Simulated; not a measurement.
# Cu5Lu, r2SCAN: a self-consistent calculation at fixed positions

Program: an electronic-structure code (development build), plane waves with its own PAW datasets. The cell is a known structure type with other elements put in, then strained and with its atoms displaced. It was generated, and needn't be a real material.

## Input

Lengths are in Å, energies in eV and positions fractional. Keys for the starting density, mixing and convergence are left out.

```yaml
crystal:
  lattice:
    - [4.953157, -0.00119, 0.000405]
    - [-2.477609, 4.290046, -0.000787]
    - [0.000331, -0.000551, 4.042853]
  atoms:
    - { symbol: Cu, position: [0.318503, 0.661777, 0.998803] }
    - { symbol: Cu, position: [0.671974, 0.274152, 0.973245] }
    - { symbol: Cu, position: [0.544129, 0.053824, 0.506145] }
    - { symbol: Cu, position: [0.487681, 0.486782, 0.523957] }
    - { symbol: Cu, position: [0.036718, 0.544171, 0.486619] }
    - { symbol: Lu, position: [0.000421, 0.956767, 0.029706] }
kpoints:
  mp_grid: { grid: [4, 4, 5], shift: [0.0, 0.0, 0.0] }
magnetization:
  spin_polarized: false
scf:
  occupations: { method: gaussian, width: 0.0109 }
  lower_state_search: "off"
hamiltonian:
  pseudopotentials: { kind: paw }
  xc: r2scan
basis:
  ecutwfc: 500
```

## Result

- Free energy: -47900.0853 eV per cell, -7983.3476 eV per atom (its zero depends on the PAW datasets)
- Energy extrapolated to zero smearing: -47900.0852 eV per cell
- Valence electrons: 120
- k-points at the start of the run: 42
- Spin: not polarised

Electrons near each atom are the smooth valence density's integral over a sphere (radii in Å: Cu 1.40, Lu 1.40). The spheres may overlap, only waves up to 11 Å⁻¹ are summed, and the values aren't ionic charges.

| Atom | Electrons |
|---|---|
| Cu 1 | 18.91 |
| Cu 2 | 18.99 |
| Cu 3 | 19.05 |
| Cu 4 | 18.78 |
| Cu 5 | 18.87 |
| Lu 6 | 22.84 |

Long-wave Fourier components of the smooth valence density, as the integral over the cell of the density times exp(-iG·r), in electrons:

| h k l | d, Å | Re | Im |
|---|---|---|---|
| 1 -1 0 | 4.290 | -19.4 | -3.51 |
| 0 1 0 | 4.290 | -8.50 | 0.82 |
| 1 0 0 | 4.289 | -10.8 | -1.04 |
| 0 0 1 | 4.043 | 3.26 | 0.87 |
| 1 -1 1 | 2.943 | 11.6 | -1.53 |
| 0 1 -1 | 2.942 | 16.9 | 8.62 |
| 1 -1 -1 | 2.942 | 10.6 | 2.83 |
| 1 0 1 | 2.942 | 15.8 | -8.39 |
| 1 0 -1 | 2.942 | 20.4 | 8.07 |
| 0 1 1 | 2.942 | 24.7 | 0.79 |
| 1 -2 0 | 2.477 | 22.6 | -16.4 |
| 2 -1 0 | 2.477 | 26.2 | -9.03 |
| 1 1 0 | 2.476 | 30.8 | 26.1 |
| 2 -2 0 | 2.145 | 46.0 | -4.11 |

This state isn't known to be the ground state.
